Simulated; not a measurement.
# BaYb2CoO5, a composed functional: a self-consistent calculation at fixed positions

Program: an electronic-structure code (development build), plane waves with its own PAW datasets. The cell is a known structure type with other elements put in, at an estimated volume. It was generated, and needn't be a real material.

## Input

Lengths are in Å, energies in eV and positions fractional. Keys for the starting density, mixing and convergence are left out.

```yaml
crystal:
  lattice:
    - [0.0, 5.78093669, 0.0]
    - [3.79354837, 0.0, 0.0]
    - [1.89677418, 2.89046885, -5.59182782]
  atoms:
    - { symbol: Ba, position: [0.5, 0.5, 0.0] }
    - { symbol: Yb, position: [0.20323, 0.70323, 0.59354] }
    - { symbol: Yb, position: [0.79677, 0.29677, 0.40646] }
    - { symbol: Co, position: [0.0, 0.0, 0.0] }
    - { symbol: O, position: [0.3897, 0.1504, 0.6992] }
    - { symbol: O, position: [0.9111, 0.1504, 0.6992] }
    - { symbol: O, position: [0.6103, 0.8496, 0.3008] }
    - { symbol: O, position: [0.0889, 0.8496, 0.3008] }
    - { symbol: O, position: [0.0, 0.5, 0.0] }
kpoints:
  mp_grid: { grid: [4, 5, 3], shift: [0.5, 0.5, 0.0] }
magnetization:
  spin_polarized: false
scf:
  occupations: { method: methfessel_paxton, width: 0.1489 }
  lower_state_search: "off"
hamiltonian:
  pseudopotentials: { kind: paw }
  xc: { exchange: pbe, correlation: lyp }
basis:
  ecutwfc: 420
```

## Result

- Free energy: -41490.3589 eV per cell, -4610.0399 eV per atom (its zero depends on the PAW datasets)
- Energy extrapolated to zero smearing: -41490.3733 eV per cell
- Valence electrons: 105
- k-points at the start of the run: 30
- Spin: not polarised

Electrons near each atom are the smooth valence density's integral over a sphere (radii in Å: Ba 1.40, Yb 1.40, Co 1.39, O 0.95). The spheres may overlap, only waves up to 11 Å⁻¹ are summed, and the values aren't ionic charges.

| Atom | Electrons |
|---|---|
| Ba 1 | 7.37 |
| Yb 2 | 22.21 |
| Yb 3 | 22.21 |
| Co 4 | 17.00 |
| O 5 | 5.66 |
| O 6 | 5.66 |
| O 7 | 5.66 |
| O 8 | 5.66 |
| O 9 | 5.78 |

Long-wave Fourier components of the smooth valence density, as its integral over the cell times exp(-iG·r), in electrons:

| h k l | d, Å | Re | Im |
|---|---|---|---|
| 0 0 1 | 5.592 | -14.1 | 0.00 |
| 1 0 0 | 5.135 | 26.7 | 0.00 |
| 1 0 1 | 5.135 | 26.7 | 0.00 |
| 0 1 1 | 3.592 | 5.28 | 0.00 |
| 0 1 0 | 3.592 | 5.28 | 0.00 |
| 1 1 1 | 3.172 | -20.8 | 0.00 |
| 1 -1 0 | 3.172 | -20.8 | 0.00 |
| 1 0 2 | 3.133 | -13.5 | 0.00 |
| 1 0 -1 | 3.133 | -13.5 | 0.00 |
| 2 0 1 | 2.890 | 34.3 | 0.00 |
| 0 0 2 | 2.796 | 17.5 | 0.00 |
| 1 1 2 | 2.759 | 36.2 | 0.00 |
| 1 -1 1 | 2.759 | 36.2 | 0.00 |
| 1 1 0 | 2.759 | 36.2 | 0.00 |

This state isn't known to be the ground state.
